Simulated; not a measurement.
# SCu, PBE: a self-consistent calculation at fixed positions

Program: an electronic-structure code (development build), plane waves with its own PAW datasets. The system is an isolated atom, molecule or cluster in a periodic box.

## Input

Lengths are in Å, energies in eV and positions fractional. Keys for the starting density, mixing and convergence are left out.

```yaml
crystal:
  lattice:
    - [12.528525, 0.0, 0.0]
    - [0.0, 10.91235, 0.0]
    - [0.0, 0.0, 10.83209]
  atoms:
    - { symbol: S, position: [0.104441, 0.024869, 0.894398] }
    - { symbol: Cu, position: [0.931313, 0.174515, 0.842198] }
kpoints:
  mp_grid: { grid: [1, 1, 1], shift: [0.0, 0.0, 0.0] }
magnetization:
  spin_polarized: false
scf:
  occupations: { method: fermi_dirac, width: 0.0767 }
  lower_state_search: "off"
hamiltonian:
  pseudopotentials: { kind: paw }
  xc: pbe
basis:
  ecutwfc: 420
```

## Result

- Free energy: -7522.2857 eV per cell, -3761.1429 eV per atom (its zero depends on the PAW datasets)
- Energy extrapolated to zero smearing: -7522.1993 eV per cell
- Valence electrons: 25
- k-points at the start of the run: 1
- Spin: not polarised

Electrons near each atom are the smooth valence density's integral over a sphere (radii in Å: S 1.32, Cu 1.40). The spheres may overlap, only waves up to 11 Å⁻¹ are summed, and the values aren't ionic charges.

| Atom | Electrons |
|---|---|
| S 1 | 4.82 |
| Cu 2 | 17.82 |

Long-wave Fourier components of the smooth valence density, as its integral over the cell times exp(-iG·r), in electrons:

| h k l | d, Å | Re | Im |
|---|---|---|---|
| 1 0 0 | 12.528 | 21.5 | 4.02 |
| 0 1 0 | 10.912 | 14.2 | -17.2 |
| 0 0 1 | 10.832 | 14.6 | 18.9 |
| 1 1 0 | 8.229 | 17.9 | -15.1 |
| 1 -1 0 | 8.229 | 5.80 | 15.4 |
| 1 0 1 | 8.194 | 8.27 | 17.9 |
| 1 0 -1 | 8.194 | 16.6 | -14.9 |
| 0 1 1 | 7.688 | 22.5 | 0.78 |
| 0 1 -1 | 7.688 | -5.10 | -19.6 |
| 1 1 1 | 6.552 | 21.8 | 4.87 |
| 1 1 -1 | 6.552 | -1.01 | -22.6 |
| 1 -1 1 | 6.552 | -9.15 | 11.3 |
| 1 -1 -1 | 6.552 | 17.3 | 4.21 |
| 2 0 0 | 6.264 | 12.8 | 8.36 |

This state isn't known to be the ground state.
